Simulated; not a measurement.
# Y2Li2F10Ba2I2, PBE: a self-consistent calculation at fixed positions

Program: an electronic-structure code (development build), plane waves with its own PAW datasets. The cell is a stack of two films. It was generated, and needn't be a real material.

## Input

Lengths are in Å, energies in eV and positions fractional. Keys for the starting density, mixing and convergence are left out.

```yaml
crystal:
  lattice:
    - [4.979324, -0.048585, 0.049312]
    - [0.048585, -5.000512, 0.021285]
    - [0.141208, -0.060951, 14.763925]
  atoms:
    - { symbol: "Y", position: [0.310628, 0.225048, 0.197605] }
    - { symbol: "Y", position: [0.811662, 0.238142, 0.395049] }
    - { symbol: Li, position: [0.797452, 0.774724, 0.194164] }
    - { symbol: Li, position: [0.335157, 0.759832, 0.402609] }
    - { symbol: F, position: [0.097295, 0.880978, 0.113594] }
    - { symbol: F, position: [0.166654, 0.97481, 0.343271] }
    - { symbol: F, position: [0.557078, 0.60168, 0.114159] }
    - { symbol: F, position: [0.452649, 0.475446, 0.341834] }
    - { symbol: F, position: [0.568943, 0.088465, 0.041172] }
    - { symbol: F, position: [0.936047, 0.468615, 0.253552] }
    - { symbol: F, position: [0.052604, 0.403232, 0.033355] }
    - { symbol: F, position: [0.64539, 0.01808, 0.253622] }
    - { symbol: Ba, position: [0.097649, 0.27653, 0.590452] }
    - { symbol: Ba, position: [0.620087, 0.753041, 0.919297] }
    - { symbol: I, position: [0.14281, 0.260024, 0.840896] }
    - { symbol: I, position: [0.637824, 0.794042, 0.66276] }
    - { symbol: F, position: [0.108306, 0.783703, 0.494889] }
    - { symbol: F, position: [0.593827, 0.254656, 0.520848] }
kpoints:
  mp_grid: { grid: [4, 4, 2], shift: [0.5, 0.0, 0.5] }
magnetization:
  spin_polarized: false
scf:
  occupations: { method: fermi_dirac }
  lower_state_search: "off"
hamiltonian:
  pseudopotentials: { kind: paw }
  xc: pbe
basis:
  ecutwfc: 420
```

## Result

- Free energy: -43138.7599 eV per cell, -2396.5978 eV per atom (its zero depends on the PAW datasets)
- Energy extrapolated to zero smearing: -43138.6664 eV per cell
- Valence electrons: 152
- k-points at the start of the run: 16
- Spin: not polarised

Electrons near each atom are the smooth valence density's integral over a sphere (radii in Å: Y 1.40, Li 1.40, F 0.96, Ba 1.40, I 1.40). The spheres may overlap, only waves up to 11 Å⁻¹ are summed, and the values aren't ionic charges.

| Atom | Electrons |
|---|---|
| Y 1 | 8.62 |
| Y 2 | 8.78 |
| Li 3 | 4.40 |
| Li 4 | 5.15 |
| F 5 | 6.63 |
| F 6 | 6.74 |
| F 7 | 6.64 |
| F 8 | 6.72 |
| F 9 | 6.63 |
| F 10 | 6.70 |
| F 11 | 6.54 |
| F 12 | 6.76 |
| Ba 13 | 7.33 |
| Ba 14 | 7.28 |
| I 15 | 15.08 |
| I 16 | 15.14 |
| F 17 | 6.68 |
| F 18 | 6.72 |

Long-wave Fourier components of the smooth valence density, as its integral over the cell times exp(-iG·r), in electrons:

| h k l | d, Å | Re | Im |
|---|---|---|---|
| 0 0 1 | 14.761 | -3.10 | -20.1 |
| 0 0 2 | 7.381 | -3.45 | -4.45 |
| 0 1 0 | 5.000 | 5.27 | -12.1 |
| 1 0 0 | 4.978 | -1.98 | -0.52 |
| 0 0 3 | 4.920 | 0.55 | 4.43 |
| 0 1 1 | 4.747 | -7.71 | -2.00 |
| 1 0 1 | 4.745 | -0.72 | -4.57 |
| 0 1 -1 | 4.724 | 1.87 | -2.06 |
| 1 0 -1 | 4.690 | 2.04 | -7.35 |
| 1 0 2 | 4.165 | 13.0 | 10.1 |
| 0 1 2 | 4.155 | 16.6 | -3.14 |
| 0 1 -2 | 4.124 | -19.4 | 3.14 |
| 1 0 -2 | 4.090 | -9.85 | -10.3 |
| 0 0 4 | 3.690 | -14.4 | -11.8 |

This state isn't known to be the ground state.
